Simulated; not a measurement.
# In2Ge2Li2, r2SCAN: a self-consistent calculation at fixed positions

Program: an electronic-structure code (development build), plane waves with its own PAW datasets. The cell is a known structure type with other elements put in, then strained and with its atoms displaced. It was generated, and needn't be a real material.

## Input

Lengths are in Å, energies in eV and positions fractional. Keys for the starting density, mixing and convergence are left out.

```yaml
crystal:
  lattice:
    - [4.160372, -0.050464, 0.025881]
    - [-2.123889, 3.762049, -0.036518]
    - [0.042048, -0.044231, 6.940838]
  atoms:
    - { symbol: In, position: [0.32221, 0.702289, 0.036489] }
    - { symbol: In, position: [0.641672, 0.35405, 0.532858] }
    - { symbol: Ge, position: [0.367955, 0.704171, 0.424525] }
    - { symbol: Ge, position: [0.725549, 0.302147, 0.918341] }
    - { symbol: Li, position: [0.049029, 0.027961, 0.242842] }
    - { symbol: Li, position: [0.048872, 0.024674, 0.70532] }
kpoints:
  mp_grid: { grid: [5, 5, 3], shift: [0.5, 0.0, 0.5] }
magnetization:
  spin_polarized: false
scf:
  occupations: { method: fermi_dirac, width: 0.0396 }
  lower_state_search: "off"
hamiltonian:
  pseudopotentials: { kind: paw }
  xc: r2scan
basis:
  ecutwfc: 500
```

## Result

- Free energy: -20239.6761 eV per cell, -3373.2793 eV per atom (its zero depends on the PAW datasets)
- Energy extrapolated to zero smearing: -20239.6746 eV per cell
- Valence electrons: 60
- k-points at the start of the run: 38
- Spin: not polarised

Electrons near each atom are the smooth valence density's integral over a sphere (radii in Å: In 1.40, Ge 1.40, Li 1.40). The spheres may overlap, only waves up to 11 Å⁻¹ are summed, and the values aren't ionic charges.

| Atom | Electrons |
|---|---|
| In 1 | 11.77 |
| In 2 | 11.76 |
| Ge 3 | 13.26 |
| Ge 4 | 13.29 |
| Li 5 | 2.72 |
| Li 6 | 2.80 |

Long-wave Fourier components of the smooth valence density, as the integral over the cell of the density times exp(-iG·r), in electrons:

| h k l | d, Å | Re | Im |
|---|---|---|---|
| 0 0 1 | 6.940 | -0.88 | 0.10 |
| 0 1 0 | 3.736 | -10.7 | 0.87 |
| 1 -1 0 | 3.671 | -19.7 | 1.13 |
| 1 0 0 | 3.598 | -14.4 | 0.41 |
| 0 0 2 | 3.470 | 23.4 | 9.15 |
| 0 1 -1 | 3.307 | -10.6 | -2.37 |
| 0 1 1 | 3.272 | 14.1 | -4.03 |
| 1 -1 1 | 3.268 | 1.70 | 0.17 |
| 1 -1 -1 | 3.223 | -16.6 | 2.39 |
| 1 0 1 | 3.200 | -5.45 | 4.44 |
| 1 0 -1 | 3.188 | 17.0 | 0.35 |
| 0 1 -2 | 2.558 | -12.0 | 4.96 |
| 1 -1 2 | 2.543 | -18.6 | -7.72 |
| 0 1 2 | 2.527 | -10.4 | -1.07 |

This state isn't known to be the ground state.
